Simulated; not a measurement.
# Cu2, r2SCAN: a self-consistent calculation at fixed positions

Program: an electronic-structure code (development build), plane waves with its own PAW datasets. The cell is a known structure type with other elements put in, then strained and with its atoms displaced. It was generated, and needn't be a real material.

## Input

Lengths are in Å, energies in eV and positions fractional. Keys for the starting density, mixing and convergence are left out.

```yaml
crystal:
  lattice:
    - [2.430678, -0.04917, 0.043609]
    - [-1.257922, 2.10537, -0.035961]
    - [0.069731, -0.026137, 3.964427]
  atoms:
    - { symbol: Cu, position: [0.328875, 0.608688, 0.277328] }
    - { symbol: Cu, position: [0.638199, 0.345043, 0.731362] }
kpoints:
  mp_grid: { grid: [9, 8, 5], shift: [0.5, 0.0, 0.0] }
magnetization:
  spin_polarized: false
scf:
  occupations: { method: gaussian, width: 0.0227 }
  lower_state_search: "off"
hamiltonian:
  pseudopotentials: { kind: paw }
  xc: r2scan
basis:
  ecutwfc: 500
```

## Result

- Free energy: -13261.9223 eV per cell, -6630.9612 eV per atom (its zero depends on the PAW datasets)
- Energy extrapolated to zero smearing: -13261.9223 eV per cell
- Valence electrons: 38
- k-points at the start of the run: 181
- Spin: not polarised

Electrons near each atom are the smooth valence density's integral over a sphere (radii in Å: Cu 1.40). The spheres may overlap, only waves up to 11 Å⁻¹ are summed, and the values aren't ionic charges.

| Atom | Electrons |
|---|---|
| Cu 1 | 19.24 |
| Cu 2 | 19.24 |

Long-wave Fourier components of the smooth valence density, as its integral over the cell times exp(-iG·r), in electrons:

| h k l | d, Å | Re | Im |
|---|---|---|---|
| 0 0 1 | 3.962 | -4.66 | 0.13 |
| 1 -1 0 | 2.135 | -5.42 | 0.23 |
| 0 1 0 | 2.079 | -15.7 | -2.29 |
| 1 0 0 | 2.061 | -13.0 | -1.35 |
| 0 0 2 | 1.981 | -21.6 | 1.18 |
| 1 -1 1 | 1.909 | 21.7 | -1.51 |
| 1 -1 -1 | 1.851 | -19.8 | 0.29 |
| 0 1 -1 | 1.851 | -13.2 | -2.31 |
| 1 0 1 | 1.846 | -15.6 | -1.19 |
| 0 1 1 | 1.832 | 17.3 | 2.06 |
| 1 0 -1 | 1.811 | 18.6 | 2.45 |
| 1 -1 2 | 1.480 | -0.99 | 0.10 |
| 1 0 2 | 1.446 | 12.7 | 0.62 |
| 0 1 -2 | 1.443 | 13.8 | 2.80 |

This state isn't known to be the ground state.
